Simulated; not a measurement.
# S2TlCo2Be2Cl2O2, r2SCAN: a self-consistent calculation at fixed positions

Program: an electronic-structure code (development build), plane waves with its own PAW datasets. The cell is a stack of two films. It was generated, and needn't be a real material.

## Input

Lengths are in Å, energies in eV and positions fractional. Keys for the starting density, mixing and convergence are left out.

```yaml
crystal:
  lattice:
    - [3.617115, 0.032552, 0.035903]
    - [-1.007488, -6.588013, -0.060567]
    - [0.076778, 0.058884, 7.391945]
  atoms:
    - { symbol: S, position: [0.550779, 0.842083, 0.201213], spin: 0.0 }
    - { symbol: S, position: [0.300712, 0.292899, 0.39394], spin: 0.0 }
    - { symbol: Tl, position: [0.860656, 0.476535, 0.070929], spin: 0.0 }
    - { symbol: Co, position: [0.134061, 0.008377, 0.137489], spin: 3.0 }
    - { symbol: Co, position: [0.691796, 0.093192, 0.413513], spin: -3.0 }
    - { symbol: Be, position: [0.162226, 0.120049, 0.599335], spin: 0.0 }
    - { symbol: Be, position: [0.679921, 0.765958, 0.812259], spin: 0.0 }
    - { symbol: Cl, position: [0.113659, 0.538291, 0.645788], spin: 0.0 }
    - { symbol: Cl, position: [0.611663, 0.294864, 0.830671], spin: 0.0 }
    - { symbol: O, position: [0.066943, 0.926678, 0.839664], spin: 0.0 }
    - { symbol: O, position: [0.701527, 0.95201, 0.654555], spin: 0.0 }
kpoints:
  mp_grid: { grid: [5, 3, 3], shift: [0.0, 0.0, 0.5] }
magnetization:
  spin_polarized: true
scf:
  occupations: { method: fermi_dirac, width: 0.0405 }
hamiltonian:
  pseudopotentials: { kind: paw }
  xc: r2scan
basis:
  ecutwfc: 500
```

## Result

- Free energy: -27021.4924 eV per cell, -2456.4993 eV per atom (its zero depends on the PAW datasets)
- Energy extrapolated to zero smearing: -27021.4922 eV per cell
- Valence electrons: 89
- k-points at the start of the run: 23
- Spin: collinear
- Total spin moment of the cell: about -1.0 μB

Electrons near each atom are the smooth valence density's integral over a sphere (radii in Å: S 1.32, Tl 1.40, Co 1.39, Be 1.31, Cl 1.28, O 0.95). The spheres may overlap, only waves up to 11 Å⁻¹ are summed, and the values aren't ionic charges. The spin moments are the program's own, from other spheres that don't overlap.

| Atom | Electrons | Spin moment, μB |
|---|---|---|
| S 1 | 5.58 | 0.00 |
| S 2 | 5.61 | -0.09 |
| Tl 3 | 11.42 | -0.01 |
| Co 4 | 16.55 | 2.00 |
| Co 5 | 16.99 | -2.00 |
| Be 6 | 2.16 | 0.01 |
| Be 7 | 2.43 | 0.00 |
| Cl 8 | 6.24 | -0.04 |
| Cl 9 | 6.42 | 0.00 |
| O 10 | 5.56 | -0.31 |
| O 11 | 5.61 | -0.39 |

Long-wave Fourier components of the smooth valence density, as its integral over the cell times exp(-iG·r), in electrons:

| h k l | d, Å | Re | Im |
|---|---|---|---|
| 0 0 1 | 7.390 | 2.78 | -11.2 |
| 0 1 0 | 6.578 | 23.3 | -11.4 |
| 0 1 -1 | 4.952 | -1.66 | 19.3 |
| 0 1 1 | 4.876 | -11.5 | -3.92 |
| 0 0 2 | 3.695 | -0.30 | -7.30 |
| 1 0 0 | 3.570 | 8.27 | 9.26 |
| 1 -1 0 | 3.372 | -6.29 | -4.74 |
| 0 2 0 | 3.289 | 27.9 | -0.67 |
| 0 1 -2 | 3.243 | -17.0 | -9.83 |
| 1 0 1 | 3.237 | 11.5 | -10.1 |
| 0 1 2 | 3.200 | 7.17 | -3.76 |
| 1 0 -1 | 3.193 | 15.1 | -8.39 |
| 1 -1 1 | 3.097 | 8.02 | -23.5 |
| 1 -1 -1 | 3.040 | 11.9 | -21.2 |

This state isn't known to be the ground state.
